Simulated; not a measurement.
# Rh4B4, a composed functional: a self-consistent calculation at fixed positions

Program: an electronic-structure code (development build), plane waves with its own PAW datasets. The cell is a known structure type with other elements put in, then strained and with its atoms displaced. It was generated, and needn't be a real material.

## Input

Lengths are in Å, energies in eV and positions fractional. Keys for the starting density, mixing and convergence are left out.

```yaml
crystal:
  lattice:
    - [3.921102, -0.016996, 0.013554]
    - [-0.016922, 3.958766, -0.024564]
    - [1.868051, -0.034803, 4.340039]
  atoms:
    - { symbol: Rh, position: [0.212236, 0.861607, 0.089788] }
    - { symbol: Rh, position: [0.233555, 0.348798, 0.398316] }
    - { symbol: Rh, position: [0.782601, 0.140094, 0.888135] }
    - { symbol: Rh, position: [0.685885, 0.686158, 0.59343] }
    - { symbol: B, position: [0.201533, 0.836276, 0.575424] }
    - { symbol: B, position: [0.297798, 0.315142, 0.895657] }
    - { symbol: B, position: [0.757162, 0.140191, 0.412372] }
    - { symbol: B, position: [0.715511, 0.649028, 0.073647] }
kpoints:
  mp_grid: { grid: [5, 5, 4], shift: [0.5, 0.0, 0.5] }
magnetization:
  spin_polarized: false
scf:
  occupations: { method: fermi_dirac }
  lower_state_search: "off"
hamiltonian:
  pseudopotentials: { kind: paw }
  xc: { exchange: { slater: 0.77, pbe: 0.23 }, correlation: pbe }
basis:
  ecutwfc: 420
```

## Result

- Free energy: -25665.4573 eV per cell, -3208.1822 eV per atom (its zero depends on the PAW datasets)
- Energy extrapolated to zero smearing: -25665.4034 eV per cell
- Valence electrons: 80
- k-points at the start of the run: 50
- Spin: not polarised

Electrons near each atom are the smooth valence density's integral over a sphere (radii in Å: Rh 1.40, B 1.15). The spheres may overlap, only waves up to 11 Å⁻¹ are summed, and the values aren't ionic charges.

| Atom | Electrons |
|---|---|
| Rh 1 | 17.70 |
| Rh 2 | 17.54 |
| Rh 3 | 17.72 |
| Rh 4 | 17.68 |
| B 5 | 3.47 |
| B 6 | 3.37 |
| B 7 | 3.41 |
| B 8 | 3.20 |

Long-wave Fourier components of the smooth valence density, as its integral over the cell times exp(-iG·r), in electrons:

| h k l | d, Å | Re | Im |
|---|---|---|---|
| 0 0 1 | 4.333 | -0.49 | 1.13 |
| 0 1 0 | 3.958 | 4.32 | 1.24 |
| 1 0 0 | 3.596 | 1.56 | -0.73 |
| 1 0 1 | 3.548 | -17.9 | -3.56 |
| 0 1 -1 | 2.941 | 17.5 | -2.75 |
| 0 1 1 | 2.905 | 15.8 | 1.20 |
| 1 -1 0 | 2.666 | 5.62 | 5.72 |
| 1 -1 1 | 2.659 | -24.6 | -5.70 |
| 1 1 0 | 2.658 | 2.38 | -1.68 |
| 1 1 1 | 2.625 | 23.7 | 3.20 |
| 1 0 -1 | 2.346 | 21.5 | 2.00 |
| 1 0 2 | 2.306 | -0.26 | 2.05 |
| 0 0 2 | 2.167 | 10.8 | 1.04 |
| 1 1 -1 | 2.022 | 16.0 | -0.51 |

This state isn't known to be the ground state.
